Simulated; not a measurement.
# YCl6LiCs2, PBE with spin-orbit coupling: a self-consistent calculation at fixed positions

Program: an electronic-structure code (development build), plane waves with its own PAW datasets. The cell is strained, with displaced atoms. It was generated, and needn't be a real material.

## Input

Lengths are in Å, energies in eV and positions fractional. Keys for the starting density, mixing and convergence are left out.

```yaml
crystal:
  lattice:
    - [-0.086443, 5.142772, 5.08838]
    - [5.075577, -0.05201, 5.053946]
    - [5.151755, 5.184517, -0.128189]
  atoms:
    - { symbol: "Y", position: [0.055122, 0.985147, 0.974063] }
    - { symbol: Cl, position: [0.742451, 0.28347, 0.237821] }
    - { symbol: Cl, position: [0.239819, 0.762413, 0.221957] }
    - { symbol: Cl, position: [0.265254, 0.743839, 0.718585] }
    - { symbol: Cl, position: [0.7102, 0.255742, 0.778916] }
    - { symbol: Cl, position: [0.259399, 0.211592, 0.776662] }
    - { symbol: Cl, position: [0.739024, 0.717793, 0.274339] }
    - { symbol: Li, position: [0.497845, 0.524601, 0.482348] }
    - { symbol: Cs, position: [0.259055, 0.251342, 0.274835] }
    - { symbol: Cs, position: [0.732527, 0.747744, 0.805035] }
kpoints:
  mp_grid: { grid: [3, 3, 3], shift: [0.0, 0.5, 0.0] }
magnetization:
  noncollinear: true
  spin_orbit: true
scf:
  occupations: { method: gaussian, width: 0.0176 }
hamiltonian:
  pseudopotentials: { kind: paw_fr }
  xc: pbe
basis:
  ecutwfc: 420
```

## Result

- Free energy: -21900.4276 eV per cell, -2190.0428 eV per atom (its zero depends on the PAW datasets)
- Energy extrapolated to zero smearing: -21900.4276 eV per cell
- Valence electrons: 74
- k-points at the start of the run: 14
- Spin: spinor wavefunctions, with every site's spin moment under 0.01 μB

Electrons near each atom are the smooth valence density's integral over a sphere (radii in Å: Y 1.40, Cl 1.28, Li 1.40, Cs 1.40). The spheres may overlap, only waves up to 11 Å⁻¹ are summed, and the values aren't ionic charges.

| Atom | Electrons |
|---|---|
| Y 1 | 9.22 |
| Cl 2 | 6.24 |
| Cl 3 | 6.38 |
| Cl 4 | 6.28 |
| Cl 5 | 6.23 |
| Cl 6 | 6.40 |
| Cl 7 | 6.25 |
| Li 8 | 2.83 |
| Cs 9 | 6.69 |
| Cs 10 | 6.70 |

Long-wave Fourier components of the smooth valence density, as its integral over the cell times exp(-iG·r), in electrons:

| h k l | d, Å | Re | Im |
|---|---|---|---|
| 0 0 1 | 6.054 | 8.84 | 0.63 |
| 1 0 0 | 5.989 | 1.83 | -2.81 |
| 0 1 0 | 5.935 | 5.00 | 1.29 |
| 1 1 1 | 5.855 | 4.90 | -0.53 |
| 1 0 1 | 5.189 | 9.85 | -0.77 |
| 0 1 1 | 5.155 | 9.84 | 4.32 |
| 1 1 0 | 5.133 | 9.62 | -5.41 |
| 1 0 -1 | 3.696 | 6.39 | 0.17 |
| 0 1 -1 | 3.683 | 8.02 | -3.79 |
| 1 -1 0 | 3.662 | 7.22 | -6.63 |
| 1 1 2 | 3.653 | 7.27 | -6.30 |
| 2 1 1 | 3.616 | 7.20 | -7.28 |
| 1 2 1 | 3.581 | 7.93 | -3.83 |
| 1 0 2 | 3.147 | 1.29 | -0.84 |

This state isn't known to be the ground state.
